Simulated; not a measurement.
# Au3Hf, PBE: a self-consistent calculation at fixed positions

Program: an electronic-structure code (development build), plane waves with its own PAW datasets. The cell is a known structure type with other elements put in, then strained and with its atoms displaced. It was generated, and needn't be a real material.

## Input

Lengths are in Å, energies in eV and positions fractional. Keys for the starting density, mixing and convergence are left out.

```yaml
crystal:
  lattice:
    - [3.988145, 0.014715, -0.007369]
    - [0.014715, 4.147358, -0.06234]
    - [-0.007369, -0.06234, 3.983612]
  atoms:
    - { symbol: Au, position: [0.06461, 0.535221, 0.511002] }
    - { symbol: Au, position: [0.503463, 0.001724, 0.473118] }
    - { symbol: Au, position: [0.50856, 0.49215, 0.964334] }
    - { symbol: Hf, position: [0.991316, 0.918273, 0.048187] }
kpoints:
  mp_grid: { grid: [5, 4, 5], shift: [0.0, 0.0, 0.5] }
magnetization:
  spin_polarized: false
scf:
  occupations: { method: fermi_dirac }
  lower_state_search: "off"
hamiltonian:
  pseudopotentials: { kind: paw }
  xc: pbe
basis:
  ecutwfc: 420
```

## Result

- Free energy: -55168.1575 eV per cell, -13792.0394 eV per atom (its zero depends on the PAW datasets)
- Energy extrapolated to zero smearing: -55168.1085 eV per cell
- Valence electrons: 83
- k-points at the start of the run: 51
- Spin: not polarised

Electrons near each atom are the smooth valence density's integral over a sphere (radii in Å: Au 1.40, Hf 1.40). The spheres may overlap, only waves up to 11 Å⁻¹ are summed, and the values aren't ionic charges.

| Atom | Electrons |
|---|---|
| Au 1 | 18.29 |
| Au 2 | 18.19 |
| Au 3 | 18.19 |
| Hf 4 | 24.31 |

Long-wave Fourier components of the smooth valence density, as its integral over the cell times exp(-iG·r), in electrons:

| h k l | d, Å | Re | Im |
|---|---|---|---|
| 0 1 0 | 4.146 | 3.72 | 12.5 |
| 1 0 0 | 3.988 | 4.80 | -3.42 |
| 0 0 1 | 3.982 | 4.93 | -4.34 |
| 0 1 -1 | 2.917 | 0.46 | 14.8 |
| 1 1 0 | 2.885 | 5.13 | 16.1 |
| 1 -1 0 | 2.864 | 3.98 | -6.51 |
| 0 1 1 | 2.829 | 5.28 | -4.44 |
| 1 0 -1 | 2.823 | 5.37 | 10.4 |
| 1 0 1 | 2.813 | 6.32 | 0.70 |
| 1 1 -1 | 2.363 | 34.5 | 2.38 |
| 1 -1 1 | 2.346 | 36.6 | -9.60 |
| 1 1 1 | 2.310 | 37.5 | 1.20 |
| 1 -1 -1 | 2.305 | 39.4 | -7.53 |
| 0 2 0 | 2.073 | 28.1 | 8.16 |

This state isn't known to be the ground state.
